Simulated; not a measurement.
# Br6TlNa3, r2SCAN0: a self-consistent calculation at fixed positions

Program: an electronic-structure code (development build), plane waves with its own PAW datasets. The cell is a known structure type with other elements put in, at an estimated volume. It was generated, and needn't be a real material.

## Input

Lengths are in Å, energies in eV and positions fractional. Keys for the starting density, mixing and convergence are left out.

```yaml
crystal:
  lattice:
    - [0.0, 7.3069, 0.0]
    - [7.3069, 0.0, 0.0]
    - [3.65345, 3.65345, -5.18693]
  atoms:
    - { symbol: Br, position: [0.0, 0.29, 0.0] }
    - { symbol: Br, position: [0.29, 0.0, 0.0] }
    - { symbol: Br, position: [0.0, 0.71, 0.0] }
    - { symbol: Br, position: [0.71, 0.0, 0.0] }
    - { symbol: Tl, position: [0.0, 0.0, 0.0] }
    - { symbol: Br, position: [0.21, 0.21, 0.58] }
    - { symbol: Br, position: [0.79, 0.79, 0.42] }
    - { symbol: Na, position: [0.5, 0.5, 0.0] }
    - { symbol: Na, position: [0.75, 0.25, 0.5] }
    - { symbol: Na, position: [0.25, 0.75, 0.5] }
kpoints:
  mp_grid: { grid: [2, 2, 2], shift: [0, 0, 0] }
magnetization:
  spin_polarized: false
scf:
  occupations: { method: fermi_dirac }
hamiltonian:
  pseudopotentials: { kind: paw }
  xc: r2scan0
basis:
  ecutwfc: 500
```

## Result

The hybrid ran on the mesh above. Its free energy and density were then corrected to a 3×3×4 mesh, by adding the change that an r2SCAN run showed between the two meshes.

- Free energy: -32667.4211 eV per cell, -3266.7421 eV per atom (its zero depends on the PAW datasets)
- Valence electrons: 82
- k-points at the start of the run: 4
- Spin: not polarised

Electrons near each atom are the smooth valence density's integral over a sphere (radii in Å: Br 1.40, Tl 1.40, Na 1.40). The spheres may overlap, only waves up to 11 Å⁻¹ are summed, and the values aren't ionic charges.

| Atom | Electrons |
|---|---|
| Br 1 | 6.71 |
| Br 2 | 6.71 |
| Br 3 | 6.71 |
| Br 4 | 6.71 |
| Tl 5 | 13.52 |
| Br 6 | 6.57 |
| Br 7 | 6.57 |
| Na 8 | 8.09 |
| Na 9 | 8.14 |
| Na 10 | 8.14 |

Long-wave Fourier components of the smooth valence density, as its integral over the cell times exp(-iG·r), in electrons:

| h k l | d, Å | Re | Im |
|---|---|---|---|
| 0 1 0 | 5.974 | 14.1 | 0.00 |
| 0 1 1 | 5.974 | 14.1 | 0.00 |
| 1 0 0 | 5.974 | 14.1 | 0.00 |
| 1 0 1 | 5.974 | 14.1 | 0.00 |
| 0 0 1 | 5.187 | 14.2 | 0.00 |
| 1 1 1 | 5.167 | 7.52 | 0.00 |
| 1 -1 0 | 5.167 | 7.52 | 0.00 |
| 1 1 0 | 3.661 | 18.5 | 0.00 |
| 1 1 2 | 3.661 | 18.5 | 0.00 |
| 1 -1 1 | 3.661 | 18.5 | 0.00 |
| 1 -1 -1 | 3.661 | 18.5 | 0.00 |
| 0 2 1 | 3.653 | 38.3 | 0.00 |
| 2 0 1 | 3.653 | 38.3 | 0.00 |
| 0 1 2 | 3.126 | 0.93 | 0.00 |

This state isn't known to be the ground state.
